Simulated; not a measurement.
# Fe4As4S4, a composed functional: a self-consistent calculation at fixed positions

Program: an electronic-structure code (development build), plane waves with its own PAW datasets. The cell matches entry 1010913 of the Crystallography Open Database, at 1.006 times its volume per atom.

## Input

Lengths are in Å, energies in eV and positions fractional. Keys for the starting density, mixing and convergence are left out.

```yaml
crystal:
  lattice:
    - [-4.76420419, 0.0, 3.21621355]
    - [0.0, -5.66093663, 0.0]
    - [4.76420419, 0.0, 3.21621355]
  atoms:
    - { symbol: Fe, position: [0.275, 0.0, 0.275] }
    - { symbol: Fe, position: [0.725, 0.0, 0.725] }
    - { symbol: Fe, position: [0.725, 0.5, 0.225] }
    - { symbol: Fe, position: [0.275, 0.5, 0.775] }
    - { symbol: As, position: [0.853, 0.872, 0.147] }
    - { symbol: As, position: [0.147, 0.128, 0.853] }
    - { symbol: As, position: [0.147, 0.372, 0.353] }
    - { symbol: As, position: [0.853, 0.628, 0.647] }
    - { symbol: S, position: [0.333, 0.868, 0.667] }
    - { symbol: S, position: [0.667, 0.132, 0.333] }
    - { symbol: S, position: [0.667, 0.368, 0.833] }
    - { symbol: S, position: [0.333, 0.632, 0.167] }
kpoints:
  mp_grid: { grid: [4, 3, 4], shift: [0.0, 0.0, 0.0] }
magnetization:
  spin_polarized: false
scf:
  occupations: { method: tetrahedron }
  lower_state_search: "off"
hamiltonian:
  pseudopotentials: { kind: paw }
  xc: { exchange: { slater: 0.82, b88: 0.18 }, correlation: pbesol }
basis:
  ecutwfc: 420
```

## Result

- Free energy: -40190.1313 eV per cell, -3349.1776 eV per atom (its zero depends on the PAW datasets)
- Valence electrons: 148
- k-points at the start of the run: 20
- Spin: not polarised

Electrons near each atom are the smooth valence density's integral over a sphere (radii in Å: Fe 1.40, As 1.40, S 1.32). The spheres may overlap, only waves up to 11 Å⁻¹ are summed, and the values aren't ionic charges.

| Atom | Electrons |
|---|---|
| Fe 1 | 16.41 |
| Fe 2 | 16.41 |
| Fe 3 | 16.41 |
| Fe 4 | 16.41 |
| As 5 | 14.31 |
| As 6 | 14.31 |
| As 7 | 14.31 |
| As 8 | 14.31 |
| S 9 | 5.52 |
| S 10 | 5.52 |
| S 11 | 5.52 |
| S 12 | 5.52 |

Long-wave Fourier components of the smooth valence density, as its integral over the cell times exp(-iG·r), in electrons:

| h k l | d, Å | Re | Im |
|---|---|---|---|
| 1 0 0 | 5.331 | 13.2 | 0.00 |
| 0 1 1 | 3.881 | 6.48 | 0.00 |
| 0 1 -1 | 3.881 | 6.48 | 0.00 |
| 1 1 0 | 3.881 | -17.5 | 0.00 |
| 1 -1 0 | 3.881 | 17.5 | 0.00 |
| 1 1 -1 | 3.645 | 37.6 | 0.00 |
| 1 -1 -1 | 3.645 | 37.6 | 0.00 |
| 1 0 -2 | 2.848 | -33.7 | 0.00 |
| 0 2 0 | 2.830 | 41.9 | 0.00 |
| 1 1 1 | 2.796 | -9.42 | 0.00 |
| 1 -1 1 | 2.796 | -9.42 | 0.00 |
| 0 0 2 | 2.666 | -54.7 | 0.00 |
| 2 0 0 | 2.666 | -54.6 | 0.00 |
| 1 1 -2 | 2.544 | -9.27 | 0.00 |

This state isn't known to be the ground state.
